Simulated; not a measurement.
# PaO2, r2SCAN: a self-consistent calculation at fixed positions

Program: an electronic-structure code (development build), plane waves with its own PAW datasets. The cell matches entry 1539308 of the Crystallography Open Database, at 1.014 times its volume per atom.

## Input

Lengths are in Å, energies in eV and positions fractional. Keys for the starting density, mixing and convergence are left out.

```yaml
crystal:
  lattice:
    - [0.0, 2.772036, 2.772036]
    - [2.772036, 0.0, 2.772036]
    - [2.772036, 2.772036, 0.0]
  atoms:
    - { symbol: Pa, position: [0.0, 0.0, 0.0] }
    - { symbol: O, position: [0.25, 0.25, 0.25] }
    - { symbol: O, position: [0.75, 0.75, 0.75] }
kpoints:
  mp_grid: { grid: [6, 6, 6], shift: [0.0, 0.0, 0.0] }
magnetization:
  spin_polarized: false
scf:
  occupations: { method: fermi_dirac, width: 0.0113 }
  lower_state_search: "off"
hamiltonian:
  pseudopotentials: { kind: paw }
  xc: r2scan
basis:
  ecutwfc: 500
```

## Result

- Free energy: -14800.9442 eV per cell, -4933.6481 eV per atom (its zero depends on the PAW datasets)
- Energy extrapolated to zero smearing: -14800.9432 eV per cell
- Valence electrons: 25
- k-points at the start of the run: 16
- Spin: not polarised

Electrons near each atom are the smooth valence density's integral over a sphere (radii in Å: Pa 1.40, O 0.95). The spheres may overlap, only waves up to 11 Å⁻¹ are summed, and the values aren't ionic charges.

| Atom | Electrons |
|---|---|
| Pa 1 | 9.66 |
| O 2 | 5.76 |
| O 3 | 5.76 |

Long-wave Fourier components of the smooth valence density, as its integral over the cell times exp(-iG·r), in electrons:

| h k l | d, Å | Re | Im |
|---|---|---|---|
| 0 0 1 | 3.201 | 5.25 | 0.00 |
| 0 1 0 | 3.201 | 5.25 | 0.00 |
| 1 0 0 | 3.201 | 5.25 | 0.00 |
| 1 1 1 | 3.201 | 5.25 | 0.00 |
| 0 1 1 | 2.772 | -4.52 | 0.00 |
| 1 0 1 | 2.772 | -4.52 | 0.00 |
| 1 1 0 | 2.772 | -4.52 | 0.00 |
| 0 1 -1 | 1.960 | 7.50 | 0.00 |
| 1 0 -1 | 1.960 | 7.50 | 0.00 |
| 1 1 2 | 1.960 | 7.50 | 0.00 |
| 1 2 1 | 1.960 | 7.50 | 0.00 |
| 1 -1 0 | 1.960 | 7.50 | 0.00 |
| 2 1 1 | 1.960 | 7.50 | 0.00 |
| 0 1 2 | 1.672 | 0.69 | 0.00 |

This state isn't known to be the ground state.
